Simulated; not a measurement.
# SrAs4Rh6, PBE: a self-consistent calculation at fixed positions

Program: an electronic-structure code (development build), plane waves with its own PAW datasets. The cell is strained, with displaced atoms. It was generated, and needn't be a real material.

## Input

Lengths are in Å, energies in eV and positions fractional. Keys for the starting density, mixing and convergence are left out.

```yaml
crystal:
  lattice:
    - [7.178398, -0.127672, -0.203824]
    - [-3.699766, 6.490961, 0.054606]
    - [-0.108015, -0.028948, 3.945335]
  atoms:
    - { symbol: Sr, position: [0.986301, 0.996903, 0.025884] }
    - { symbol: As, position: [0.814735, 0.204979, 0.479695] }
    - { symbol: As, position: [0.375894, 0.192257, 0.510344] }
    - { symbol: As, position: [0.81011, 0.6248, 0.497936] }
    - { symbol: Rh, position: [0.530968, 0.456259, 0.005723] }
    - { symbol: Rh, position: [0.945107, 0.475402, 0.019602] }
    - { symbol: Rh, position: [0.556508, 0.081165, 0.012725] }
    - { symbol: As, position: [0.331522, 0.667511, 0.014745] }
    - { symbol: Rh, position: [0.205748, 0.792413, 0.501993] }
    - { symbol: Rh, position: [0.572632, 0.78988, 0.518416] }
    - { symbol: Rh, position: [0.207376, 0.40394, 0.519178] }
kpoints:
  mp_grid: { grid: [3, 3, 5], shift: [0.5, 0.0, 0.5] }
magnetization:
  spin_polarized: false
scf:
  occupations: { method: fermi_dirac }
  lower_state_search: "off"
hamiltonian:
  pseudopotentials: { kind: paw }
  xc: pbe
basis:
  ecutwfc: 420
```

## Result

- Free energy: -61392.2123 eV per cell, -5581.1102 eV per atom (its zero depends on the PAW datasets)
- Energy extrapolated to zero smearing: -61392.1182 eV per cell
- Valence electrons: 172
- k-points at the start of the run: 23
- Spin: not polarised

Electrons near each atom are the smooth valence density's integral over a sphere (radii in Å: Sr 1.40, As 1.40, Rh 1.40). The spheres may overlap, only waves up to 11 Å⁻¹ are summed, and the values aren't ionic charges.

| Atom | Electrons |
|---|---|
| Sr 1 | 8.17 |
| As 2 | 14.37 |
| As 3 | 14.26 |
| As 4 | 14.26 |
| Rh 5 | 16.29 |
| Rh 6 | 16.36 |
| Rh 7 | 16.30 |
| As 8 | 14.62 |
| Rh 9 | 16.42 |
| Rh 10 | 16.42 |
| Rh 11 | 16.45 |

Long-wave Fourier components of the smooth valence density, as its integral over the cell times exp(-iG·r), in electrons:

| h k l | d, Å | Re | Im |
|---|---|---|---|
| 0 1 0 | 6.423 | -20.7 | 2.71 |
| 1 -1 0 | 6.356 | -19.7 | 5.23 |
| 1 0 0 | 6.166 | -18.0 | -4.79 |
| 0 0 1 | 3.940 | -17.2 | -2.84 |
| 1 -2 0 | 3.735 | -4.72 | 1.98 |
| 1 1 0 | 3.620 | -4.18 | 2.65 |
| 2 -1 0 | 3.583 | -4.94 | -2.83 |
| 1 -1 -1 | 3.413 | -8.59 | -6.80 |
| 1 0 -1 | 3.408 | -10.9 | 8.91 |
| 0 1 -1 | 3.383 | -7.18 | -4.45 |
| 0 1 1 | 3.335 | -9.37 | -4.71 |
| 1 -1 1 | 3.288 | -10.2 | 0.42 |
| 1 0 1 | 3.239 | -5.07 | 3.96 |
| 0 2 0 | 3.212 | -6.33 | -10.3 |

This state isn't known to be the ground state.
